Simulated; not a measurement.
# Pb3Dy, r2SCAN: a self-consistent calculation at fixed positions

Program: an electronic-structure code (development build), plane waves with its own PAW datasets. The cell is a known structure type with other elements put in, at an estimated volume. It was generated, and needn't be a real material.

## Input

Lengths are in Å, energies in eV and positions fractional. Keys for the starting density, mixing and convergence are left out.

```yaml
crystal:
  lattice:
    - [4.870486, 0.0, 0.0]
    - [0.0, 4.870486, 0.0]
    - [0.0, 0.0, 4.870486]
  atoms:
    - { symbol: Pb, position: [0.0, 0.5, 0.5] }
    - { symbol: Pb, position: [0.5, 0.0, 0.5] }
    - { symbol: Pb, position: [0.5, 0.5, 0.0] }
    - { symbol: Dy, position: [0.0, 0.0, 0.0] }
kpoints:
  mp_grid: { grid: [4, 4, 4], shift: [0.0, 0.0, 0.0] }
magnetization:
  spin_polarized: false
scf:
  occupations: { method: cold, width: 0.243 }
hamiltonian:
  pseudopotentials: { kind: paw }
  xc: r2scan
basis:
  ecutwfc: 500
```

## Result

- Free energy: -46377.6513 eV per cell, -11594.4128 eV per atom (its zero depends on the PAW datasets)
- Energy extrapolated to zero smearing: -46377.6135 eV per cell
- Valence electrons: 62
- k-points at the start of the run: 36 (the crystal's symmetry wasn't imposed)
- Spin: not polarised

Electrons near each atom are the smooth valence density's integral over a sphere (radii in Å: Pb 1.40, Dy 1.40). The spheres may overlap, only waves up to 11 Å⁻¹ are summed, and the values aren't ionic charges.

| Atom | Electrons |
|---|---|
| Pb 1 | 12.06 |
| Pb 2 | 12.06 |
| Pb 3 | 12.06 |
| Dy 4 | 17.78 |

Long-wave Fourier components of the smooth valence density, as its integral over the cell times exp(-iG·r), in electrons:

| h k l | d, Å | Re | Im |
|---|---|---|---|
| 0 0 1 | 4.870 | 5.49 | 0.00 |
| 0 1 0 | 4.870 | 5.49 | 0.00 |
| 1 0 0 | 4.870 | 5.49 | 0.00 |
| 0 1 1 | 3.444 | 5.17 | 0.00 |
| 0 1 -1 | 3.444 | 5.17 | 0.00 |
| 1 0 1 | 3.444 | 5.17 | 0.00 |
| 1 0 -1 | 3.444 | 5.17 | 0.00 |
| 1 1 0 | 3.444 | 5.17 | 0.00 |
| 1 -1 0 | 3.444 | 5.17 | 0.00 |
| 1 1 1 | 2.812 | 32.9 | 0.00 |
| 1 1 -1 | 2.812 | 32.9 | 0.00 |
| 1 -1 1 | 2.812 | 32.9 | 0.00 |
| 1 -1 -1 | 2.812 | 32.9 | 0.00 |
| 0 0 2 | 2.435 | 28.1 | 0.00 |

This state isn't known to be the ground state.
